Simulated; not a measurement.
# Yb2Ni2Si2, a composed functional: a self-consistent calculation at fixed positions

Program: an electronic-structure code (development build), plane waves with its own PAW datasets. The cell is a known structure type with other elements put in, at an estimated volume. It was generated, and needn't be a real material.

## Input

Lengths are in Å, energies in eV and positions fractional. Keys for the starting density, mixing and convergence are left out.

```yaml
crystal:
  lattice:
    - [4.06118825, 0.0, 0.0]
    - [-2.03059412, 3.51709346, 0.0]
    - [0.0, 0.0, 7.76434343]
  atoms:
    - { symbol: Yb, position: [0.0, 0.0, 0.0], spin: 1.0 }
    - { symbol: Yb, position: [0.0, 0.0, 0.5], spin: -1.0 }
    - { symbol: Ni, position: [0.3333, 0.6667, 0.25], spin: 2.0 }
    - { symbol: Ni, position: [0.6666, 0.3333, 0.75], spin: -2.0 }
    - { symbol: Si, position: [0.3333, 0.6667, 0.75] }
    - { symbol: Si, position: [0.6666, 0.3333, 0.25] }
kpoints:
  mp_grid: { grid: [5, 5, 3], shift: [0, 0, 0] }
magnetization:
  spin_polarized: true
scf:
  occupations: { method: fermi_dirac }
hamiltonian:
  pseudopotentials: { kind: paw }
  xc:
    exchange: pbe
    correlation: pbe
    exx: { coeff: 0.246, omega: 0.301 }
basis:
  ecutwfc: 420
```

## Result

- Free energy: -40538.8181 eV per cell, -6756.4697 eV per atom (its zero depends on the PAW datasets)
- Energy extrapolated to zero smearing: -40538.7555 eV per cell
- Valence electrons: 92
- k-points at the start of the run: 38
- Spin: collinear
- Total spin moment of the cell: about 0.7 μB

Electrons near each atom are the smooth valence density's integral over a sphere (radii in Å: Yb 1.40, Ni 1.38, Si 1.40). The spheres may overlap, only waves up to 11 Å⁻¹ are summed, and the values aren't ionic charges. The spin moments are the program's own, from other spheres that don't overlap.

| Atom | Electrons | Spin moment, μB |
|---|---|---|
| Yb 1 | 21.79 | 0.91 |
| Yb 2 | 21.78 | -0.89 |
| Ni 3 | 17.87 | 0.22 |
| Ni 4 | 17.87 | 0.22 |
| Si 5 | 3.47 | 0.05 |
| Si 6 | 3.47 | 0.05 |

Long-wave Fourier components of the smooth valence density, as the integral over the cell of the density times exp(-iG·r), in electrons:

| h k l | d, Å | Re | Im |
|---|---|---|---|
| 0 0 2 | 3.882 | 2.81 | 0.00 |
| 0 1 0 | 3.517 | 19.1 | 0.00 |
| 1 0 0 | 3.517 | 19.1 | -0.01 |
| 1 -1 0 | 3.517 | 19.1 | -0.01 |
| 0 1 1 | 3.204 | 22.2 | 0.00 |
| 0 1 -1 | 3.204 | -22.2 | 0.00 |
| 1 0 1 | 3.204 | -22.2 | -0.01 |
| 1 0 -1 | 3.204 | 22.2 | 0.01 |
| 1 -1 1 | 3.204 | 22.2 | 0.01 |
| 1 -1 -1 | 3.204 | -22.2 | -0.01 |
| 0 1 2 | 2.607 | 42.9 | 0.00 |
| 0 1 -2 | 2.607 | 42.9 | 0.00 |
| 1 0 2 | 2.607 | 42.9 | 0.00 |
| 1 0 -2 | 2.607 | 42.9 | 0.00 |

This state isn't known to be the ground state.
